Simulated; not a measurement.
# Ge2ThRu2, a composed functional: a self-consistent calculation at fixed positions

Program: an electronic-structure code (development build), plane waves with its own PAW datasets. The cell matches entry 1539361 of the Crystallography Open Database, at 0.998 times its volume per atom.

## Input

Lengths are in Å, energies in eV and positions fractional. Keys for the starting density, mixing and convergence are left out.

```yaml
crystal:
  lattice:
    - [-2.13045576, 2.13045576, 4.96739942]
    - [2.13045576, -2.13045576, 4.96739942]
    - [2.13045576, 2.13045576, -4.96739942]
  atoms:
    - { symbol: Ge, position: [0.375, 0.375, 0.0] }
    - { symbol: Ge, position: [0.625, 0.625, 0.0] }
    - { symbol: Th, position: [0.0, 0.0, 0.0] }
    - { symbol: Ru, position: [0.75, 0.25, 0.5] }
    - { symbol: Ru, position: [0.25, 0.75, 0.5] }
kpoints:
  mp_grid: { grid: [5, 5, 6], shift: [0.0, 0.0, 0.0] }
magnetization:
  spin_polarized: false
scf:
  occupations: { method: fermi_dirac }
  lower_state_search: "off"
hamiltonian:
  pseudopotentials: { kind: paw }
  xc: { exchange: { pbe: 0.76, rpbe: 0.24 }, correlation: vwn5 }
basis:
  ecutwfc: 420
```

## Result

- Free energy: -33872.1913 eV per cell, -6774.4383 eV per atom (its zero depends on the PAW datasets)
- Energy extrapolated to zero smearing: -33872.1453 eV per cell
- Valence electrons: 72
- k-points at the start of the run: 48
- Spin: not polarised

Electrons near each atom are the smooth valence density's integral over a sphere (radii in Å: Ge 1.40, Th 1.40, Ru 1.40). The spheres may overlap, only waves up to 11 Å⁻¹ are summed, and the values aren't ionic charges.

| Atom | Electrons |
|---|---|
| Ge 1 | 13.55 |
| Ge 2 | 13.55 |
| Th 3 | 8.53 |
| Ru 4 | 15.43 |
| Ru 5 | 15.43 |

Long-wave Fourier components of the smooth valence density, as its integral over the cell times exp(-iG·r), in electrons:

| h k l | d, Å | Re | Im |
|---|---|---|---|
| 1 1 -1 | 4.967 | -18.9 | 0.00 |
| 0 1 0 | 3.916 | -9.70 | 0.00 |
| 0 1 -1 | 3.916 | -9.70 | 0.00 |
| 1 0 0 | 3.916 | -9.70 | 0.00 |
| 1 0 -1 | 3.916 | -9.70 | 0.00 |
| 0 0 1 | 3.013 | 3.73 | 0.00 |
| 1 -1 0 | 3.013 | 3.74 | 0.00 |
| 1 2 -2 | 2.615 | 15.4 | 0.00 |
| 1 2 -1 | 2.615 | 15.4 | 0.00 |
| 2 1 -2 | 2.615 | 15.4 | 0.00 |
| 2 1 -1 | 2.615 | 15.4 | 0.00 |
| 0 2 -1 | 2.576 | 19.3 | 0.00 |
| 1 1 0 | 2.576 | 19.3 | 0.00 |
| 1 1 -2 | 2.576 | 19.3 | 0.00 |

This state isn't known to be the ground state.
